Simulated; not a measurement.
# Bi2Cm2, PBE +U: a self-consistent calculation at fixed positions

Program: an electronic-structure code (development build), plane waves with its own PAW datasets. The cell is strained, with displaced atoms. It was generated, and needn't be a real material.

## Input

Lengths are in Å, energies in eV and positions fractional. Keys for the starting density, mixing and convergence are left out.

```yaml
crystal:
  lattice:
    - [-3.124454, 6.1546, 3.08897]
    - [3.190362, -0.033195, 3.221267]
    - [3.188471, 3.12496, -0.031303]
  atoms:
    - { symbol: Bi, position: [0.979248, 0.989517, 0.066244] }
    - { symbol: Bi, position: [0.533817, 0.473613, 0.971832] }
    - { symbol: Cm, position: [0.262652, 0.734814, 0.571591], spin: 7.0 }
    - { symbol: Cm, position: [0.746087, 0.24012, 0.543699], spin: 7.0 }
kpoints:
  mp_grid: { grid: [3, 5, 5], shift: [0.5, 0.0, 0.0] }
magnetization:
  spin_polarized: true
  magnetic_field: -3.33
scf:
  occupations: { method: fermi_dirac }
hamiltonian:
  pseudopotentials: { kind: paw }
  xc: pbe
  hubbard:
    projectors: all-electron-ortho-atomic
    sites: [{ species: Cm, l: f, u_eff: 3.31 }]
basis:
  ecutwfc: 420
```

## Result

- Free energy: -57183.1622 eV per cell, -14295.7905 eV per atom (its zero depends on the PAW datasets)
- Energy extrapolated to zero smearing: -57183.1503 eV per cell
- Valence electrons: 66
- k-points at the start of the run: 38
- Spin: collinear
- Total spin moment of the cell: about -14.0 μB

Electrons near each atom are the smooth valence density's integral over a sphere (radii in Å: Bi 1.40, Cm 1.40). The spheres may overlap, only waves up to 11 Å⁻¹ are summed, and the values aren't ionic charges. The spin moments are the program's own, from other spheres that don't overlap.

| Atom | Electrons | Spin moment, μB |
|---|---|---|
| Bi 1 | 13.09 | 0.10 |
| Bi 2 | 13.19 | 0.07 |
| Cm 3 | 15.25 | -6.86 |
| Cm 4 | 15.43 | -6.70 |

Long-wave Fourier components of the smooth valence density, as its integral over the cell times exp(-iG·r), in electrons:

| h k l | d, Å | Re | Im |
|---|---|---|---|
| 1 0 0 | 7.175 | -1.43 | 4.60 |
| 0 1 0 | 3.890 | -0.29 | -1.09 |
| 0 1 1 | 3.834 | -1.61 | -6.28 |
| 1 0 1 | 3.804 | 2.59 | -3.75 |
| 1 -1 0 | 3.689 | -4.00 | -0.54 |
| 0 0 1 | 3.687 | -2.88 | 5.87 |
| 1 1 1 | 3.637 | -2.53 | 6.04 |
| 2 0 0 | 3.587 | -4.45 | -0.24 |
| 1 1 0 | 3.203 | 37.1 | 2.30 |
| 1 -1 -1 | 3.173 | 34.0 | 4.51 |
| 2 0 1 | 3.108 | 33.7 | -11.1 |
| 1 0 -1 | 2.925 | -1.18 | 6.70 |
| 2 -1 0 | 2.889 | 3.34 | 5.36 |
| 2 1 1 | 2.863 | 2.96 | -1.16 |

This state isn't known to be the ground state. An open f shell has many self-consistent states, and a run often ends in a higher one.
